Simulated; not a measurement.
# TiO3Ca2, PBE0: a self-consistent calculation at fixed positions

Program: an electronic-structure code (development build), plane waves with its own PAW datasets. The cell is a known structure type with other elements put in, at an estimated volume. It was generated, and needn't be a real material.

## Input

Lengths are in Å, energies in eV and positions fractional. Keys for the starting density, mixing and convergence are left out.

```yaml
crystal:
  lattice:
    - [2.448291, 2.308653, 0.0]
    - [2.448291, -2.308653, 0.0]
    - [1.555279, 0.0, -10.873543]
  atoms:
    - { symbol: Ti, position: [0.702, 0.702, 0.495], spin: 1.0 }
    - { symbol: O, position: [0.183, 0.183, 0.503] }
    - { symbol: O, position: [0.837, 0.837, 0.323] }
    - { symbol: Ca, position: [0.312, 0.312, 0.273] }
    - { symbol: Ca, position: [0.182, 0.182, 0.719] }
    - { symbol: O, position: [0.718, 0.718, 0.662] }
kpoints:
  mp_grid: { grid: [5, 5, 2], shift: [0, 0, 0] }
magnetization:
  spin_polarized: true
scf:
  occupations: { method: fermi_dirac }
hamiltonian:
  pseudopotentials: { kind: paw }
  xc: pbe0
basis:
  ecutwfc: 420
```

## Result

- Free energy: -7844.3729 eV per cell, -1307.3955 eV per atom (its zero depends on the PAW datasets)
- Energy extrapolated to zero smearing: -7844.3664 eV per cell
- Valence electrons: 50
- k-points at the start of the run: 18
- Spin: collinear
- Total spin moment of the cell: about 1.1 μB

Electrons near each atom are the smooth valence density's integral over a sphere (radii in Å: Ti 1.40, O 0.95, Ca 1.40). The spheres may overlap, only waves up to 11 Å⁻¹ are summed, and the values aren't ionic charges. The spin moments are the program's own, from other spheres that don't overlap.

| Atom | Electrons | Spin moment, μB |
|---|---|---|
| Ti 1 | 11.34 | 0.66 |
| O 2 | 5.66 | 0.03 |
| O 3 | 5.76 | -0.01 |
| Ca 4 | 8.48 | 0.00 |
| Ca 5 | 8.48 | 0.01 |
| O 6 | 5.77 | -0.02 |

Long-wave Fourier components of the smooth valence density, as its integral over the cell times exp(-iG·r), in electrons:

| h k l | d, Å | Re | Im |
|---|---|---|---|
| 0 0 1 | 10.873 | -26.1 | -0.59 |
| 0 0 2 | 5.437 | -5.14 | -0.89 |
| 0 0 3 | 3.624 | 3.41 | 1.47 |
| 0 1 0 | 3.343 | 1.50 | 0.82 |
| 1 0 0 | 3.343 | 1.50 | 0.82 |
| 0 1 1 | 3.287 | -0.63 | -3.67 |
| 1 0 1 | 3.287 | -0.63 | -3.67 |
| 0 1 -1 | 3.111 | -0.33 | -6.74 |
| 1 0 -1 | 3.111 | -0.33 | -6.74 |
| 0 1 2 | 2.981 | -1.54 | 8.91 |
| 1 0 2 | 2.981 | -1.54 | 8.91 |
| 0 1 -2 | 2.731 | -1.19 | 6.39 |
| 1 0 -2 | 2.731 | -1.19 | 6.39 |
| 0 0 4 | 2.718 | 15.3 | 0.63 |

This state isn't known to be the ground state. A hybrid can settle in a wrong state on a partly filled d or f shell, so these values are doubtful.
